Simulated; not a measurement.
# Yb, r2SCAN: a self-consistent calculation at fixed positions

Program: an electronic-structure code (development build), plane waves with its own PAW datasets. The cell matches entry 9010997 of the Crystallography Open Database, at 1.001 times its volume per atom.

## Input

Lengths are in Å, energies in eV and positions fractional. Keys for the starting density, mixing and convergence are left out.

```yaml
crystal:
  lattice:
    - [0.0, 2.743877, 2.743877]
    - [2.743877, 0.0, 2.743877]
    - [2.743877, 2.743877, 0.0]
  atoms:
    - { symbol: Yb, position: [0.0, 0.0, 0.0] }
kpoints:
  mp_grid: { grid: [6, 6, 6], shift: [0.0, 0.0, 0.0] }
magnetization:
  spin_polarized: false
scf:
  occupations: { method: fermi_dirac, width: 0.0332 }
  lower_state_search: standard
hamiltonian:
  pseudopotentials: { kind: paw }
  xc: r2scan
basis:
  ecutwfc: 500
```

## Result

- Free energy: -13805.7558 eV per cell, -13805.7558 eV per atom (its zero depends on the PAW datasets)
- Energy extrapolated to zero smearing: -13805.7500 eV per cell
- Valence electrons: 24
- k-points at the start of the run: 16
- Spin: not polarised

Electrons near each atom are the smooth valence density's integral over a sphere (radii in Å: Yb 1.40). The spheres may overlap, only waves up to 11 Å⁻¹ are summed, and the values aren't ionic charges.

| Atom | Electrons |
|---|---|
| Yb 1 | 21.94 |

Long-wave Fourier components of the smooth valence density, as its integral over the cell times exp(-iG·r), in electrons:

| h k l | d, Å | Re | Im |
|---|---|---|---|
| 0 0 1 | 3.168 | 16.9 | 0.00 |
| 0 1 0 | 3.168 | 16.9 | 0.00 |
| 1 0 0 | 3.168 | 16.9 | 0.00 |
| 1 1 1 | 3.168 | 16.9 | 0.00 |
| 0 1 1 | 2.744 | 15.6 | 0.00 |
| 1 0 1 | 2.744 | 15.6 | 0.00 |
| 1 1 0 | 2.744 | 15.6 | 0.00 |
| 0 1 -1 | 1.940 | 11.6 | 0.00 |
| 1 0 -1 | 1.940 | 11.6 | 0.00 |
| 1 1 2 | 1.940 | 11.6 | 0.00 |
| 1 2 1 | 1.940 | 11.6 | 0.00 |
| 1 -1 0 | 1.940 | 11.6 | 0.00 |
| 2 1 1 | 1.940 | 11.6 | 0.00 |
| 0 1 2 | 1.655 | 9.44 | 0.00 |

This state isn't known to be the ground state.
